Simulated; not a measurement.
# Os2Rh2Ba, r2SCAN: a self-consistent calculation at fixed positions

Program: an electronic-structure code (development build), plane waves with its own PAW datasets. The cell is a known structure type with other elements put in, at an estimated volume. It was generated, and needn't be a real material.

## Input

Lengths are in Å, energies in eV and positions fractional. Keys for the starting density, mixing and convergence are left out.

```yaml
crystal:
  lattice:
    - [0.0, 4.154282, 0.0]
    - [4.154282, 0.0, 0.0]
    - [2.077141, 2.077141, -6.021333]
  atoms:
    - { symbol: Os, position: [0.75, 0.25, 0.5] }
    - { symbol: Os, position: [0.25, 0.75, 0.5] }
    - { symbol: Rh, position: [0.375, 0.375, 0.25] }
    - { symbol: Rh, position: [0.625, 0.625, 0.75] }
    - { symbol: Ba, position: [0.0, 0.0, 0.0] }
kpoints:
  mp_grid: { grid: [5, 5, 3], shift: [0.5, 0.5, 0.0] }
magnetization:
  spin_polarized: false
scf:
  occupations: { method: fermi_dirac }
  lower_state_search: "off"
hamiltonian:
  pseudopotentials: { kind: paw }
  xc: r2scan
basis:
  ecutwfc: 500
```

## Result

- Free energy: -41587.6842 eV per cell, -8317.5368 eV per atom (its zero depends on the PAW datasets)
- Energy extrapolated to zero smearing: -41587.5740 eV per cell
- Valence electrons: 76
- k-points at the start of the run: 24
- Spin: not polarised

Electrons near each atom are the smooth valence density's integral over a sphere (radii in Å: Os 1.40, Rh 1.40, Ba 1.40). The spheres may overlap, only waves up to 11 Å⁻¹ are summed, and the values aren't ionic charges.

| Atom | Electrons |
|---|---|
| Os 1 | 14.76 |
| Os 2 | 14.76 |
| Rh 3 | 16.40 |
| Rh 4 | 16.40 |
| Ba 5 | 7.43 |

Long-wave Fourier components of the smooth valence density, as its integral over the cell times exp(-iG·r), in electrons:

| h k l | d, Å | Re | Im |
|---|---|---|---|
| 0 0 1 | 6.021 | -20.1 | 0.00 |
| 0 1 0 | 3.927 | -13.0 | 0.00 |
| 0 1 1 | 3.927 | -13.0 | 0.00 |
| 1 0 0 | 3.927 | -13.0 | 0.00 |
| 1 0 1 | 3.927 | -13.0 | 0.00 |
| 1 1 1 | 2.938 | 6.55 | 0.00 |
| 1 -1 0 | 2.938 | 6.55 | 0.00 |
| 0 1 2 | 2.887 | 17.8 | 0.00 |
| 0 1 -1 | 2.887 | 17.8 | 0.00 |
| 1 0 2 | 2.887 | 17.8 | 0.00 |
| 1 0 -1 | 2.887 | 17.8 | 0.00 |
| 1 1 0 | 2.640 | 18.2 | 0.00 |
| 1 1 2 | 2.640 | 18.2 | 0.00 |
| 1 -1 1 | 2.640 | 18.2 | 0.00 |

This state isn't known to be the ground state.
